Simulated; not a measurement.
# Cr8Ta4, r2SCAN: a self-consistent calculation at fixed positions

Program: an electronic-structure code (development build), plane waves with its own PAW datasets. The cell is strained, with displaced atoms. It was generated, and needn't be a real material.

## Input

Lengths are in Å, energies in eV and positions fractional. Keys for the starting density, mixing and convergence are left out.

```yaml
crystal:
  lattice:
    - [4.791005, -0.015406, 0.0259]
    - [-2.408844, 4.175191, -0.023836]
    - [0.042396, -0.020578, 8.026486]
  atoms:
    - { symbol: Cr, position: [0.861869, 0.683682, 0.235328] }
    - { symbol: Cr, position: [0.16525, 0.840142, 0.761159] }
    - { symbol: Cr, position: [0.352221, 0.157387, 0.242846] }
    - { symbol: Cr, position: [0.194292, 0.318886, 0.7538] }
    - { symbol: Cr, position: [0.838864, 0.185111, 0.22958] }
    - { symbol: Cr, position: [0.690467, 0.838392, 0.744933] }
    - { symbol: Ta, position: [0.308146, 0.657178, 0.06481] }
    - { symbol: Ta, position: [0.667826, 0.320303, 0.552543] }
    - { symbol: Ta, position: [0.310721, 0.670566, 0.435303] }
    - { symbol: Ta, position: [0.669192, 0.34383, 0.933772] }
    - { symbol: Cr, position: [0.010078, 0.986032, 0.003188] }
    - { symbol: Cr, position: [0.016034, 0.010546, 0.490943] }
kpoints:
  mp_grid: { grid: [4, 4, 3], shift: [0.0, 0.0, 0.5] }
magnetization:
  spin_polarized: false
scf:
  occupations: { method: fermi_dirac }
  lower_state_search: "off"
hamiltonian:
  pseudopotentials: { kind: paw }
  xc: r2scan
basis:
  ecutwfc: 500
```

## Result

- Free energy: -66836.6800 eV per cell, -5569.7233 eV per atom (its zero depends on the PAW datasets)
- Energy extrapolated to zero smearing: -66836.5067 eV per cell
- Valence electrons: 164
- k-points at the start of the run: 26
- Spin: not polarised

Electrons near each atom are the smooth valence density's integral over a sphere (radii in Å: Cr 1.40, Ta 1.40). The spheres may overlap, only waves up to 11 Å⁻¹ are summed, and the values aren't ionic charges.

| Atom | Electrons |
|---|---|
| Cr 1 | 14.28 |
| Cr 2 | 14.21 |
| Cr 3 | 14.23 |
| Cr 4 | 14.13 |
| Cr 5 | 14.19 |
| Cr 6 | 14.07 |
| Ta 7 | 11.42 |
| Ta 8 | 11.28 |
| Ta 9 | 11.29 |
| Ta 10 | 11.38 |
| Cr 11 | 14.34 |
| Cr 12 | 14.01 |

Long-wave Fourier components of the smooth valence density, as its integral over the cell times exp(-iG·r), in electrons:

| h k l | d, Å | Re | Im |
|---|---|---|---|
| 0 0 1 | 8.026 | 3.95 | -1.62 |
| 0 1 0 | 4.167 | 17.8 | -0.56 |
| 1 -1 0 | 4.165 | 14.1 | -7.74 |
| 1 0 0 | 4.142 | 19.1 | -3.58 |
| 0 0 2 | 4.013 | -18.9 | -2.57 |
| 1 -1 1 | 3.715 | -6.50 | 4.76 |
| 0 1 -1 | 3.706 | 5.71 | 0.80 |
| 1 0 1 | 3.691 | 8.53 | -1.82 |
| 0 1 1 | 3.691 | -7.49 | 2.10 |
| 1 -1 -1 | 3.679 | 8.07 | -9.20 |
| 1 0 -1 | 3.671 | -4.52 | 2.78 |
| 1 -1 2 | 2.907 | 0.40 | 1.27 |
| 0 1 -2 | 2.898 | -0.25 | 0.43 |
| 1 0 2 | 2.892 | 5.14 | -1.30 |

This state isn't known to be the ground state.
